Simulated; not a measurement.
# Li2P2H4O4, r2SCAN: a self-consistent calculation at fixed positions

Program: an electronic-structure code (development build), plane waves with its own PAW datasets. The cell matches entry 2014097 of the Crystallography Open Database, at 1.004 times its volume per atom.

## Input

Lengths are in Å, energies in eV and positions fractional. Keys for the starting density, mixing and convergence are left out.

```yaml
crystal:
  lattice:
    - [0.0, 5.318515, 0.0]
    - [4.684733, -2.659257, 0.0]
    - [2.053087, 0.0, -6.222894]
  atoms:
    - { symbol: Li, position: [0.2503, 0.0, 0.0] }
    - { symbol: Li, position: [0.7497, 0.0, 0.0] }
    - { symbol: P, position: [0.80832, 0.61664, 0.73192] }
    - { symbol: P, position: [0.19168, 0.38336, 0.26808] }
    - { symbol: H, position: [0.663, 0.692, 0.581] }
    - { symbol: H, position: [0.971, 0.308, 0.419] }
    - { symbol: H, position: [0.337, 0.308, 0.419] }
    - { symbol: H, position: [0.029, 0.692, 0.581] }
    - { symbol: O, position: [0.9156, 0.8312, 0.8565] }
    - { symbol: O, position: [0.0844, 0.1688, 0.1435] }
    - { symbol: O, position: [0.6438, 0.2876, 0.8444] }
    - { symbol: O, position: [0.3562, 0.7124, 0.1556] }
kpoints:
  mp_grid: { grid: [4, 4, 3], shift: [0.0, 0.0, 0.5] }
magnetization:
  spin_polarized: false
scf:
  occupations: { method: fermi_dirac }
  lower_state_search: "off"
hamiltonian:
  pseudopotentials: { kind: paw }
  xc: r2scan
basis:
  ecutwfc: 500
```

## Result

- Free energy: -4273.6220 eV per cell, -356.1352 eV per atom (its zero depends on the PAW datasets)
- Energy extrapolated to zero smearing: -4273.6220 eV per cell
- Valence electrons: 44
- k-points at the start of the run: 17
- Spin: not polarised

Electrons near each atom are the smooth valence density's integral over a sphere (radii in Å: Li 1.40, P 1.39, H 0.66, O 0.95). The spheres may overlap, only waves up to 11 Å⁻¹ are summed, and the values aren't ionic charges.

| Atom | Electrons |
|---|---|
| Li 1 | 3.68 |
| Li 2 | 3.68 |
| P 3 | 8.28 |
| P 4 | 8.28 |
| H 5 | 0.84 |
| H 6 | 0.84 |
| H 7 | 0.84 |
| H 8 | 0.84 |
| O 9 | 5.98 |
| O 10 | 5.98 |
| O 11 | 5.97 |
| O 12 | 5.97 |

Long-wave Fourier components of the smooth valence density, as the integral over the cell of the density times exp(-iG·r), in electrons:

| h k l | d, Å | Re | Im |
|---|---|---|---|
| 0 0 1 | 6.223 | 14.5 | 0.00 |
| 1 -1 0 | 4.565 | 5.57 | 0.00 |
| 1 0 0 | 4.565 | 5.57 | 0.00 |
| 0 1 0 | 4.449 | 1.83 | 0.00 |
| 0 1 1 | 4.315 | 3.92 | 0.00 |
| 1 0 1 | 4.000 | -15.2 | 0.00 |
| 1 -1 -1 | 4.000 | -15.2 | 0.00 |
| 1 0 -1 | 3.428 | 15.6 | 0.00 |
| 1 -1 1 | 3.428 | 15.6 | 0.00 |
| 0 1 -1 | 3.179 | 9.38 | 0.00 |
| 0 0 2 | 3.111 | -3.65 | 0.00 |
| 0 1 2 | 3.035 | 8.69 | 0.00 |
| 1 0 2 | 2.788 | -9.36 | 0.00 |
| 1 -1 -2 | 2.788 | -9.36 | 0.00 |

This state isn't known to be the ground state.
